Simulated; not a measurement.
# O3RhV, HSE06: a self-consistent calculation at fixed positions

Program: an electronic-structure code (development build), plane waves with its own PAW datasets. The cell is a known structure type with other elements put in, at an estimated volume. It was generated, and needn't be a real material.

## Input

Lengths are in Å, energies in eV and positions fractional. Keys for the starting density, mixing and convergence are left out.

```yaml
crystal:
  lattice:
    - [3.517369, 0.0, 0.0]
    - [0.0, 3.517369, 0.0]
    - [0.0, 0.0, 3.517369]
  atoms:
    - { symbol: O, position: [0.5, 0.5, 0.0], spin: 0.0 }
    - { symbol: O, position: [0.0, 0.5, 0.5], spin: 0.0 }
    - { symbol: O, position: [0.5, 0.0, 0.5], spin: 0.0 }
    - { symbol: Rh, position: [0.0, 0.0, 0.0], spin: 1.0 }
    - { symbol: V, position: [0.5, 0.5, 0.5], spin: 2.0 }
kpoints:
  mp_grid: { grid: [3, 3, 3], shift: [0, 0, 0] }
magnetization:
  spin_polarized: true
scf:
  occupations: { method: fermi_dirac }
hamiltonian:
  pseudopotentials: { kind: paw }
  xc: hse06
basis:
  ecutwfc: 420
```

## Result

The hybrid ran on the mesh above. Its free energy and density were then corrected to a 5×5×5 mesh, by adding the change that a PBE run showed between the two meshes.

- Free energy: -11014.3647 eV per cell, -2202.8729 eV per atom (its zero depends on the PAW datasets)
- Valence electrons: 48
- Spin: collinear
- Total spin moment of the cell: about 2.3 μB

Electrons near each atom are the smooth valence density's integral over a sphere (radii in Å: O 0.95, Rh 1.40, V 1.40). The spheres may overlap, only waves up to 11 Å⁻¹ are summed, and the values aren't ionic charges. The spin moments are the program's own, from other spheres that don't overlap.

| Atom | Electrons | Spin moment, μB |
|---|---|---|
| O 1 | 5.94 | 0.10 |
| O 2 | 5.94 | 0.10 |
| O 3 | 5.94 | 0.10 |
| Rh 4 | 15.78 | 2.09 |
| V 5 | 15.76 | 0.06 |

Long-wave Fourier components of the smooth valence density, as its integral over the cell times exp(-iG·r), in electrons:

| h k l | d, Å | Re | Im |
|---|---|---|---|
| 0 0 1 | 3.517 | -1.98 | 0.00 |
| 0 1 0 | 3.517 | -1.98 | 0.00 |
| 1 0 0 | 3.517 | -1.98 | 0.00 |
| 0 1 1 | 2.487 | 12.1 | 0.00 |
| 0 1 -1 | 2.487 | 12.1 | 0.00 |
| 1 0 1 | 2.487 | 12.1 | 0.00 |
| 1 0 -1 | 2.487 | 12.1 | 0.00 |
| 1 1 0 | 2.487 | 12.1 | 0.00 |
| 1 -1 0 | 2.487 | 12.1 | 0.00 |
| 1 1 1 | 2.031 | 10.6 | 0.00 |
| 1 1 -1 | 2.031 | 10.6 | 0.00 |
| 1 -1 1 | 2.031 | 10.6 | 0.00 |
| 1 -1 -1 | 2.031 | 10.6 | 0.00 |
| 0 0 2 | 1.759 | 17.9 | 0.00 |

This state isn't known to be the ground state. A hybrid can settle in a wrong state on a partly filled d or f shell, so these values are doubtful.
